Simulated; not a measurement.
# O8Ba2Cr2, r2SCAN: a self-consistent calculation at fixed positions

Program: an electronic-structure code (development build), plane waves with its own PAW datasets. The cell is a known structure type with other elements put in, at an estimated volume. It was generated, and needn't be a real material.

## Input

Lengths are in Å, energies in eV and positions fractional. Keys for the starting density, mixing and convergence are left out.

```yaml
crystal:
  lattice:
    - [-3.741203, 3.710431, 3.269185]
    - [3.741203, -3.710431, 3.269185]
    - [3.741203, 3.710431, -3.269185]
  atoms:
    - { symbol: O, position: [0.785, 0.34, 0.055] }
    - { symbol: O, position: [0.785, 0.73, 0.445] }
    - { symbol: O, position: [0.215, 0.27, 0.555] }
    - { symbol: O, position: [0.215, 0.66, 0.945] }
    - { symbol: Ba, position: [0.125, 0.875, 0.25] }
    - { symbol: Ba, position: [0.875, 0.125, 0.75] }
    - { symbol: O, position: [0.634, 0.188, 0.446] }
    - { symbol: O, position: [0.242, 0.188, 0.054] }
    - { symbol: O, position: [0.366, 0.812, 0.554] }
    - { symbol: O, position: [0.758, 0.812, 0.946] }
    - { symbol: Cr, position: [0.625, 0.375, 0.25] }
    - { symbol: Cr, position: [0.375, 0.625, 0.75] }
kpoints:
  mp_grid: { grid: [4, 4, 4], shift: [0.0, 0.0, 0.0] }
magnetization:
  spin_polarized: false
scf:
  occupations: { method: cold, width: 0.0411 }
  lower_state_search: "off"
hamiltonian:
  pseudopotentials: { kind: paw }
  xc: r2scan
basis:
  ecutwfc: 500
```

## Result

- Free energy: -23243.1135 eV per cell, -1936.9261 eV per atom (its zero depends on the PAW datasets)
- Energy extrapolated to zero smearing: -23243.1135 eV per cell
- Valence electrons: 96
- k-points at the start of the run: 18
- Spin: not polarised

Electrons near each atom are the smooth valence density's integral over a sphere (radii in Å: O 0.95, Ba 1.40, Cr 1.40). The spheres may overlap, only waves up to 11 Å⁻¹ are summed, and the values aren't ionic charges.

| Atom | Electrons |
|---|---|
| O 1 | 5.60 |
| O 2 | 5.60 |
| O 3 | 5.60 |
| O 4 | 5.60 |
| Ba 5 | 7.67 |
| Ba 6 | 7.67 |
| O 7 | 5.58 |
| O 8 | 5.58 |
| O 9 | 5.58 |
| O 10 | 5.58 |
| Cr 11 | 14.35 |
| Cr 12 | 14.35 |

Long-wave Fourier components of the smooth valence density, as its integral over the cell times exp(-iG·r), in electrons:

| h k l | d, Å | Re | Im |
|---|---|---|---|
| 0 1 0 | 4.923 | -6.03 | 0.00 |
| 1 0 -1 | 4.923 | -6.03 | 0.00 |
| 0 1 -1 | 4.906 | 9.12 | 0.00 |
| 1 0 0 | 4.906 | -9.12 | 0.00 |
| 1 -1 -1 | 3.741 | 34.9 | 0.00 |
| 1 -1 1 | 3.710 | -34.5 | 0.00 |
| 1 1 -1 | 3.269 | 3.50 | 0.00 |
| 0 1 1 | 2.975 | -16.4 | 0.00 |
| 1 0 -2 | 2.975 | 16.4 | 0.00 |
| 1 -2 0 | 2.975 | 16.4 | 0.00 |
| 2 -1 -1 | 2.975 | -16.4 | 0.00 |
| 0 1 -2 | 2.963 | 19.0 | 0.00 |
| 1 0 1 | 2.963 | 19.0 | 0.00 |
| 1 -2 1 | 2.963 | 19.0 | 0.00 |

This state isn't known to be the ground state.
